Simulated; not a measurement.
# CeBr2, r2SCAN: a self-consistent calculation at fixed positions

Program: an electronic-structure code (development build), plane waves with its own PAW datasets. The system is an isolated atom, molecule or cluster in a periodic box.

## Input

Lengths are in Å, energies in eV and positions fractional. Keys for the starting density, mixing and convergence are left out.

```yaml
crystal:
  lattice:
    - [12.427684, 0.0, 0.0]
    - [0.0, 10.379836, 0.0]
    - [0.0, 0.0, 8.613926]
  atoms:
    - { symbol: Ce, position: [0.495515882, 0.491380705, 0.505603352], spin: 1 }
    - { symbol: Br, position: [0.716750005, 0.660867323, 0.591342949] }
    - { symbol: Br, position: [0.283249995, 0.339132677, 0.408657051] }
kpoints:
  mp_grid: { grid: [1, 1, 1], shift: [0.0, 0.0, 0.0] }
magnetization:
  spin_polarized: true
scf:
  occupations: { method: fermi_dirac }
hamiltonian:
  pseudopotentials: { kind: paw }
  xc: r2scan
basis:
  ecutwfc: 500
```

## Result

- Free energy: -12176.9591 eV per cell, -4058.9864 eV per atom (its zero depends on the PAW datasets)
- Energy extrapolated to zero smearing: -12176.8865 eV per cell
- Valence electrons: 26
- k-points at the start of the run: 1
- Spin: collinear
- Total spin moment of the cell: about 2.0 μB

Electrons near each atom are the smooth valence density's integral over a sphere (radii in Å: Ce 1.40, Br 1.40). The spheres may overlap, only waves up to 11 Å⁻¹ are summed, and the values aren't ionic charges. The spin moments are the program's own, from other spheres that don't overlap.

| Atom | Electrons | Spin moment, μB |
|---|---|---|
| Ce 1 | 9.25 | 1.70 |
| Br 2 | 6.01 | -0.02 |
| Br 3 | 6.02 | -0.02 |

Long-wave Fourier components of the smooth valence density, as its integral over the cell times exp(-iG·r), in electrons:

| h k l | d, Å | Re | Im |
|---|---|---|---|
| 1 0 0 | 12.428 | -13.4 | -0.26 |
| 0 1 0 | 10.380 | -17.6 | -0.52 |
| 0 0 1 | 8.614 | -20.9 | 0.36 |
| 1 1 0 | 7.967 | 0.10 | 0.76 |
| 1 -1 0 | 7.967 | 22.0 | -0.26 |
| 1 0 1 | 7.080 | 4.78 | -0.08 |
| 1 0 -1 | 7.080 | 18.2 | 0.57 |
| 0 1 1 | 6.629 | 8.97 | 0.15 |
| 0 1 -1 | 6.629 | 20.2 | 0.80 |
| 2 0 0 | 6.214 | -2.14 | 0.50 |
| 1 1 1 | 5.849 | 2.99 | -0.40 |
| 1 1 -1 | 5.849 | -5.99 | -0.99 |
| 1 -1 1 | 5.849 | -15.7 | 0.55 |
| 1 -1 -1 | 5.849 | -20.0 | -0.09 |

This state isn't known to be the ground state.
